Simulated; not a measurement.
# Au6Sn2, r2SCAN: a self-consistent calculation at fixed positions

Program: an electronic-structure code (development build), plane waves with its own PAW datasets. The cell is a known structure type with other elements put in, then strained and with its atoms displaced. It was generated, and needn't be a real material.

## Input

Lengths are in Å, energies in eV and positions fractional. Keys for the starting density, mixing and convergence are left out.

```yaml
crystal:
  lattice:
    - [5.793391, 0.072355, 0.020482]
    - [0.05856, 4.703312, -0.073408]
    - [0.018051, -0.079935, 4.94804]
  atoms:
    - { symbol: Au, position: [0.03816, 0.529781, 0.670519] }
    - { symbol: Au, position: [0.506622, 0.014364, 0.351655] }
    - { symbol: Sn, position: [0.00722, 0.012977, 0.317182] }
    - { symbol: Sn, position: [0.501048, 0.489282, 0.673683] }
    - { symbol: Au, position: [0.241781, 0.075118, 0.838288] }
    - { symbol: Au, position: [0.728885, 0.0128, 0.848178] }
    - { symbol: Au, position: [0.751197, 0.494995, 0.192407] }
    - { symbol: Au, position: [0.240563, 0.475754, 0.15235] }
kpoints:
  mp_grid: { grid: [3, 4, 4], shift: [0.5, 0.0, 0.0] }
magnetization:
  spin_polarized: false
scf:
  occupations: { method: methfessel_paxton, width: 0.059 }
  lower_state_search: "off"
hamiltonian:
  pseudopotentials: { kind: paw }
  xc: r2scan
basis:
  ecutwfc: 500
```

## Result

- Free energy: -91055.8888 eV per cell, -11381.9861 eV per atom (its zero depends on the PAW datasets)
- Energy extrapolated to zero smearing: -91055.8887 eV per cell
- Valence electrons: 142
- k-points at the start of the run: 26
- Spin: not polarised

Electrons near each atom are the smooth valence density's integral over a sphere (radii in Å: Au 1.40, Sn 1.40). The spheres may overlap, only waves up to 11 Å⁻¹ are summed, and the values aren't ionic charges.

| Atom | Electrons |
|---|---|
| Au 1 | 18.09 |
| Au 2 | 18.05 |
| Sn 3 | 12.40 |
| Sn 4 | 12.47 |
| Au 5 | 18.27 |
| Au 6 | 18.02 |
| Au 7 | 18.03 |
| Au 8 | 18.22 |

Long-wave Fourier components of the smooth valence density, as its integral over the cell times exp(-iG·r), in electrons:

| h k l | d, Å | Re | Im |
|---|---|---|---|
| 1 0 0 | 5.792 | -0.69 | -3.76 |
| 0 0 1 | 4.946 | 5.42 | -0.46 |
| 0 1 0 | 4.700 | -1.36 | -11.2 |
| 1 0 1 | 3.776 | 7.23 | 2.94 |
| 1 0 -1 | 3.747 | -2.96 | -4.96 |
| 1 1 0 | 3.695 | -15.9 | 7.71 |
| 1 -1 0 | 3.606 | -3.62 | 1.17 |
| 0 1 -1 | 3.463 | -0.23 | -10.3 |
| 0 1 1 | 3.354 | 1.13 | 0.43 |
| 1 1 -1 | 2.989 | 7.23 | 3.53 |
| 1 -1 1 | 2.955 | 5.22 | 5.41 |
| 1 1 1 | 2.932 | -5.57 | -2.44 |
| 2 0 0 | 2.896 | -7.81 | -12.4 |
| 1 -1 -1 | 2.874 | 9.63 | 2.56 |

This state isn't known to be the ground state.
